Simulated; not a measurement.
# SeSc, a composed functional: a self-consistent calculation at fixed positions

Program: an electronic-structure code (development build), plane waves with its own PAW datasets. The cell is a known structure type with other elements put in, at an estimated volume. It was generated, and needn't be a real material.

## Input

Lengths are in Å, energies in eV and positions fractional. Keys for the starting density, mixing and convergence are left out.

```yaml
crystal:
  lattice:
    - [3.507253, 0.0, 0.0]
    - [0.0, 3.507253, 0.0]
    - [0.0, 0.0, 3.507253]
  atoms:
    - { symbol: Se, position: [0.0, 0.0, 0.0] }
    - { symbol: Sc, position: [0.5, 0.5, 0.5] }
kpoints:
  mp_grid: { grid: [5, 5, 5], shift: [0.5, 0.5, 0.5] }
magnetization:
  spin_polarized: false
scf:
  occupations: { method: gaussian, width: 0.0609 }
  lower_state_search: "off"
hamiltonian:
  pseudopotentials: { kind: paw }
  xc:
    exchange: { pbe: { weight: 1.0, kappa: 1.295, mu: 0.1152 } }
    correlation: pbe
basis:
  ecutwfc: 420
```

## Result

- Free energy: -7523.4545 eV per cell, -3761.7273 eV per atom (its zero depends on the PAW datasets)
- Energy extrapolated to zero smearing: -7523.4489 eV per cell
- Valence electrons: 27
- k-points at the start of the run: 10
- Spin: not polarised

Electrons near each atom are the smooth valence density's integral over a sphere (radii in Å: Se 1.40, Sc 1.40). The spheres may overlap, only waves up to 11 Å⁻¹ are summed, and the values aren't ionic charges.

| Atom | Electrons |
|---|---|
| Se 1 | 15.00 |
| Sc 2 | 9.35 |

Long-wave Fourier components of the smooth valence density, as the integral over the cell of the density times exp(-iG·r), in electrons:

| h k l | d, Å | Re | Im |
|---|---|---|---|
| 0 0 1 | 3.507 | 4.86 | 0.00 |
| 0 1 0 | 3.507 | 4.86 | 0.00 |
| 1 0 0 | 3.507 | 4.86 | 0.00 |
| 0 1 1 | 2.480 | 14.7 | 0.00 |
| 0 1 -1 | 2.480 | 14.7 | 0.00 |
| 1 0 1 | 2.480 | 14.7 | 0.00 |
| 1 0 -1 | 2.480 | 14.7 | 0.00 |
| 1 1 0 | 2.480 | 14.7 | 0.00 |
| 1 -1 0 | 2.480 | 14.7 | 0.00 |
| 1 1 1 | 2.025 | 3.66 | 0.00 |
| 1 1 -1 | 2.025 | 3.66 | 0.00 |
| 1 -1 1 | 2.025 | 3.66 | 0.00 |
| 1 -1 -1 | 2.025 | 3.66 | 0.00 |
| 0 0 2 | 1.754 | 10.1 | 0.00 |

This state isn't known to be the ground state.
